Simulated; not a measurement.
# TiP6Zr, a composed functional: a self-consistent calculation at fixed positions

Program: an electronic-structure code (development build), plane waves with its own PAW datasets. The cell is a known structure type with other elements put in, at an estimated volume. It was generated, and needn't be a real material.

## Input

Lengths are in Å, energies in eV and positions fractional. Keys for the starting density, mixing and convergence are left out.

```yaml
crystal:
  lattice:
    - [0.0, 4.66070276, 4.66070276]
    - [4.66070276, 0.0, 4.66070276]
    - [4.66070276, 4.66070276, 0.0]
  atoms:
    - { symbol: Ti, position: [0.5, 0.5, 0.5] }
    - { symbol: P, position: [0.24318, 0.24318, 0.75682] }
    - { symbol: P, position: [0.75682, 0.75682, 0.24318] }
    - { symbol: P, position: [0.75682, 0.24318, 0.24318] }
    - { symbol: P, position: [0.24318, 0.75682, 0.75682] }
    - { symbol: P, position: [0.24318, 0.75682, 0.24318] }
    - { symbol: P, position: [0.75682, 0.24318, 0.75682] }
    - { symbol: Zr, position: [0.0, 0.0, 0.0] }
kpoints:
  mp_grid: { grid: [4, 4, 4], shift: [0.0, 0.0, 0.0] }
magnetization:
  spin_polarized: false
scf:
  occupations: { method: fermi_dirac, width: 0.0121 }
  lower_state_search: "off"
hamiltonian:
  pseudopotentials: { kind: paw }
  xc: { exchange: { rpbe: 0.76, pbe: 0.24 }, correlation: lda }
basis:
  ecutwfc: 420
```

## Result

- Free energy: -11395.9986 eV per cell, -1424.4998 eV per atom (its zero depends on the PAW datasets)
- Energy extrapolated to zero smearing: -11395.9929 eV per cell
- Valence electrons: 54
- k-points at the start of the run: 8
- Spin: not polarised

Electrons near each atom are the smooth valence density's integral over a sphere (radii in Å: Ti 1.40, P 1.39, Zr 1.40). The spheres may overlap, only waves up to 11 Å⁻¹ are summed, and the values aren't ionic charges.

| Atom | Electrons |
|---|---|
| Ti 1 | 11.39 |
| P 2 | 4.44 |
| P 3 | 4.44 |
| P 4 | 4.44 |
| P 5 | 4.44 |
| P 6 | 4.44 |
| P 7 | 4.44 |
| Zr 8 | 11.36 |

Long-wave Fourier components of the smooth valence density, as its integral over the cell times exp(-iG·r), in electrons:

| h k l | d, Å | Re | Im |
|---|---|---|---|
| 0 0 1 | 5.382 | 0.35 | 0.00 |
| 0 1 0 | 5.382 | 0.35 | 0.00 |
| 1 0 0 | 5.382 | 0.35 | 0.00 |
| 1 1 1 | 5.382 | 0.35 | 0.00 |
| 0 1 1 | 4.661 | 24.9 | 0.00 |
| 1 0 1 | 4.661 | 24.9 | 0.00 |
| 1 1 0 | 4.661 | 24.9 | 0.00 |
| 1 2 1 | 3.296 | 10.5 | 0.00 |
| 2 1 1 | 3.296 | 10.5 | 0.00 |
| 0 1 -1 | 3.296 | 10.5 | 0.00 |
| 1 0 -1 | 3.296 | 10.5 | 0.00 |
| 1 1 2 | 3.296 | 10.5 | 0.00 |
| 1 -1 0 | 3.296 | 10.5 | 0.00 |
| 1 1 -1 | 2.811 | -1.46 | 0.00 |

This state isn't known to be the ground state.
